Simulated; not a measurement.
# V8Ce2Ni2, r2SCAN: a self-consistent calculation at fixed positions

Program: an electronic-structure code (development build), plane waves with its own PAW datasets. The cell is a known structure type with other elements put in, at an estimated volume. It was generated, and needn't be a real material.

## Input

Lengths are in Å, energies in eV and positions fractional. Keys for the starting density, mixing and convergence are left out.

```yaml
crystal:
  lattice:
    - [4.085002, 0.0, 0.0]
    - [2.042501, -7.81841, 0.0]
    - [0.0, 0.0, -6.550599]
  atoms:
    - { symbol: V, position: [0.314, 0.372, 0.946] }
    - { symbol: V, position: [0.686, 0.628, 0.446] }
    - { symbol: V, position: [0.686, 0.628, 0.054] }
    - { symbol: V, position: [0.314, 0.372, 0.554] }
    - { symbol: Ce, position: [0.121, 0.758, 0.75] }
    - { symbol: Ce, position: [0.879, 0.242, 0.25] }
    - { symbol: V, position: [0.5, 0.0, 0.0] }
    - { symbol: V, position: [0.5, 0.0, 0.5] }
    - { symbol: V, position: [0.943, 0.114, 0.75] }
    - { symbol: V, position: [0.057, 0.886, 0.25] }
    - { symbol: Ni, position: [0.772, 0.456, 0.75] }
    - { symbol: Ni, position: [0.228, 0.544, 0.25] }
kpoints:
  mp_grid: { grid: [5, 3, 3], shift: [0.5, 0.5, 0.0] }
magnetization:
  spin_polarized: false
scf:
  occupations: { method: fermi_dirac }
  lower_state_search: standard
hamiltonian:
  pseudopotentials: { kind: paw }
  xc: r2scan
basis:
  ecutwfc: 500
```

## Result

- Free energy: -48201.9762 eV per cell, -4016.8314 eV per atom (its zero depends on the PAW datasets)
- Energy extrapolated to zero smearing: -48201.6240 eV per cell
- Valence electrons: 164
- k-points at the start of the run: 16
- Spin: not polarised

Electrons near each atom are the smooth valence density's integral over a sphere (radii in Å: V 1.40, Ce 1.40, Ni 1.38). The spheres may overlap, only waves up to 11 Å⁻¹ are summed, and the values aren't ionic charges.

| Atom | Electrons |
|---|---|
| V 1 | 12.19 |
| V 2 | 12.19 |
| V 3 | 12.19 |
| V 4 | 12.19 |
| Ce 5 | 9.47 |
| Ce 6 | 9.47 |
| V 7 | 11.96 |
| V 8 | 11.96 |
| V 9 | 11.99 |
| V 10 | 11.99 |
| Ni 11 | 18.03 |
| Ni 12 | 18.03 |

Long-wave Fourier components of the smooth valence density, as its integral over the cell times exp(-iG·r), in electrons:

| h k l | d, Å | Re | Im |
|---|---|---|---|
| 0 1 0 | 7.818 | -23.2 | 0.00 |
| 0 1 1 | 5.021 | 17.0 | 0.00 |
| 0 1 -1 | 5.021 | -17.0 | 0.00 |
| 1 0 0 | 3.952 | -2.86 | 0.00 |
| 1 1 0 | 3.952 | -2.86 | 0.00 |
| 0 2 0 | 3.909 | 33.6 | 0.00 |
| 1 0 1 | 3.384 | -16.2 | 0.00 |
| 1 0 -1 | 3.384 | 16.2 | 0.00 |
| 1 1 1 | 3.384 | 16.2 | 0.00 |
| 1 1 -1 | 3.384 | -16.2 | 0.00 |
| 0 2 1 | 3.357 | -10.4 | 0.00 |
| 0 2 -1 | 3.357 | 10.4 | 0.00 |
| 0 0 2 | 3.275 | -11.3 | 0.00 |
| 1 2 0 | 3.215 | 5.57 | 0.00 |

This state isn't known to be the ground state.
